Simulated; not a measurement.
# TbO4BrBi2, PBE: a self-consistent calculation at fixed positions

Program: an electronic-structure code (development build), plane waves with its own PAW datasets. The cell is strained, with displaced atoms. It was generated, and needn't be a real material.

## Input

Lengths are in Å, energies in eV and positions fractional. Keys for the starting density, mixing and convergence are left out.

```yaml
crystal:
  lattice:
    - [3.756197, -0.028927, 0.006619]
    - [-0.028927, 3.772237, 0.000937]
    - [0.015622, 0.002211, 8.953009]
  atoms:
    - { symbol: Tb, position: [0.974501, 0.957721, 0.022088] }
    - { symbol: O, position: [0.524404, 0.009521, 0.852501] }
    - { symbol: O, position: [0.979536, 0.480591, 0.82694] }
    - { symbol: O, position: [0.491177, 0.96406, 0.151168] }
    - { symbol: O, position: [0.007965, 0.447628, 0.136311] }
    - { symbol: Br, position: [0.937964, 0.042607, 0.487651] }
    - { symbol: Bi, position: [0.462125, 0.495001, 0.71598] }
    - { symbol: Bi, position: [0.52534, 0.508186, 0.294107] }
kpoints:
  mp_grid: { grid: [5, 5, 2], shift: [0.0, 0.5, 0.0] }
magnetization:
  spin_polarized: false
scf:
  occupations: { method: fermi_dirac, width: 0.0389 }
  lower_state_search: "off"
hamiltonian:
  pseudopotentials: { kind: paw }
  xc: pbe
basis:
  ecutwfc: 420
```

## Result

- Free energy: -39787.3589 eV per cell, -4973.4199 eV per atom (its zero depends on the PAW datasets)
- Energy extrapolated to zero smearing: -39787.2963 eV per cell
- Valence electrons: 80
- k-points at the start of the run: 26
- Spin: not polarised

Electrons near each atom are the smooth valence density's integral over a sphere (radii in Å: Tb 1.40, O 0.95, Br 1.40, Bi 1.40). The spheres may overlap, only waves up to 11 Å⁻¹ are summed, and the values aren't ionic charges.

| Atom | Electrons |
|---|---|
| Tb 1 | 17.18 |
| O 2 | 5.66 |
| O 3 | 5.72 |
| O 4 | 5.74 |
| O 5 | 5.73 |
| Br 6 | 6.15 |
| Bi 7 | 12.90 |
| Bi 8 | 12.73 |

Long-wave Fourier components of the smooth valence density, as its integral over the cell times exp(-iG·r), in electrons:

| h k l | d, Å | Re | Im |
|---|---|---|---|
| 0 0 1 | 8.953 | 18.0 | -1.98 |
| 0 0 2 | 4.476 | -7.10 | -2.93 |
| 0 1 0 | 3.772 | -2.02 | 1.25 |
| 1 0 0 | 3.756 | -1.64 | 3.83 |
| 0 1 1 | 3.477 | 15.3 | 0.47 |
| 0 1 -1 | 3.475 | 12.2 | 6.35 |
| 1 0 1 | 3.468 | 15.6 | -0.15 |
| 1 0 -1 | 3.459 | 11.1 | 2.44 |
| 0 0 3 | 2.984 | 1.50 | -9.06 |
| 0 1 2 | 2.885 | 27.5 | -0.34 |
| 0 1 -2 | 2.884 | 25.7 | 4.97 |
| 1 0 2 | 2.882 | 23.0 | -1.33 |
| 1 0 -2 | 2.872 | 28.0 | 7.16 |
| 1 -1 0 | 2.682 | 9.67 | 3.59 |

This state isn't known to be the ground state.
